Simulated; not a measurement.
# Br8HgCd3, r2SCAN: a self-consistent calculation at fixed positions

Program: an electronic-structure code (development build), plane waves with its own PAW datasets. The cell is a crystal's, with a point defect. It was generated, and needn't be a real material.

## Input

Lengths are in Å, energies in eV and positions fractional. Keys for the starting density, mixing and convergence are left out.

```yaml
crystal:
  lattice:
    - [6.151733, 3.182975, 0.139152]
    - [-2.253038, 3.533646, -0.067869]
    - [0.326273, -0.058649, 12.311902]
  atoms:
    - { symbol: Br, position: [0.140305, 0.535464, 0.98642] }
    - { symbol: Br, position: [0.677776, 0.037505, 0.013487] }
    - { symbol: Br, position: [0.377437, 0.949325, 0.506271] }
    - { symbol: Br, position: [0.817579, 0.467892, 0.4994] }
    - { symbol: Hg, position: [0.109723, 0.540082, 0.388557] }
    - { symbol: Cd, position: [0.724174, 0.96709, 0.373123] }
    - { symbol: Cd, position: [0.368991, 0.958843, 0.874874] }
    - { symbol: Cd, position: [0.802993, 0.491684, 0.857247] }
    - { symbol: Br, position: [0.964615, 0.934525, 0.249459] }
    - { symbol: Br, position: [0.49849, 0.515544, 0.24775] }
    - { symbol: Br, position: [0.019695, 0.964881, 0.74208] }
    - { symbol: Br, position: [0.517546, 0.466274, 0.742634] }
kpoints:
  mp_grid: { grid: [3, 4, 2], shift: [0.0, 0.5, 0.0] }
magnetization:
  spin_polarized: false
scf:
  occupations: { method: cold, width: 0.028 }
  lower_state_search: "off"
hamiltonian:
  pseudopotentials: { kind: paw }
  xc: r2scan
basis:
  ecutwfc: 500
```

## Result

- Free energy: -60983.5749 eV per cell, -5081.9646 eV per atom (its zero depends on the PAW datasets)
- Energy extrapolated to zero smearing: -60983.5749 eV per cell
- Valence electrons: 136
- k-points at the start of the run: 12
- Spin: not polarised

Electrons near each atom are the smooth valence density's integral over a sphere (radii in Å: Br 1.40, Hg 1.40, Cd 1.40). The spheres may overlap, only waves up to 11 Å⁻¹ are summed, and the values aren't ionic charges.

| Atom | Electrons |
|---|---|
| Br 1 | 6.08 |
| Br 2 | 6.05 |
| Br 3 | 6.05 |
| Br 4 | 6.23 |
| Hg 5 | 18.50 |
| Cd 6 | 18.87 |
| Cd 7 | 18.50 |
| Cd 8 | 18.59 |
| Br 9 | 6.31 |
| Br 10 | 6.04 |
| Br 11 | 6.08 |
| Br 12 | 6.15 |

Long-wave Fourier components of the smooth valence density, as its integral over the cell times exp(-iG·r), in electrons:

| h k l | d, Å | Re | Im |
|---|---|---|---|
| 0 0 1 | 12.300 | -3.04 | 2.73 |
| 1 0 0 | 6.894 | 3.62 | 13.4 |
| 0 0 2 | 6.150 | -1.56 | 68.4 |
| 1 0 1 | 6.115 | -6.66 | -12.8 |
| 1 0 -1 | 5.918 | -14.0 | 6.98 |
| 1 0 2 | 4.680 | -7.81 | -0.10 |
| 1 0 -2 | 4.504 | 8.84 | -9.66 |
| 0 1 0 | 4.172 | -0.29 | 13.1 |
| 0 0 3 | 4.100 | -5.29 | -5.27 |
| 0 1 -1 | 3.989 | -3.01 | -0.16 |
| 0 1 1 | 3.914 | 5.61 | -6.44 |
| 1 -1 0 | 3.719 | -27.0 | -3.19 |
| 1 -1 1 | 3.608 | 30.1 | -25.2 |
| 1 0 3 | 3.585 | 13.6 | -11.2 |

This state isn't known to be the ground state.
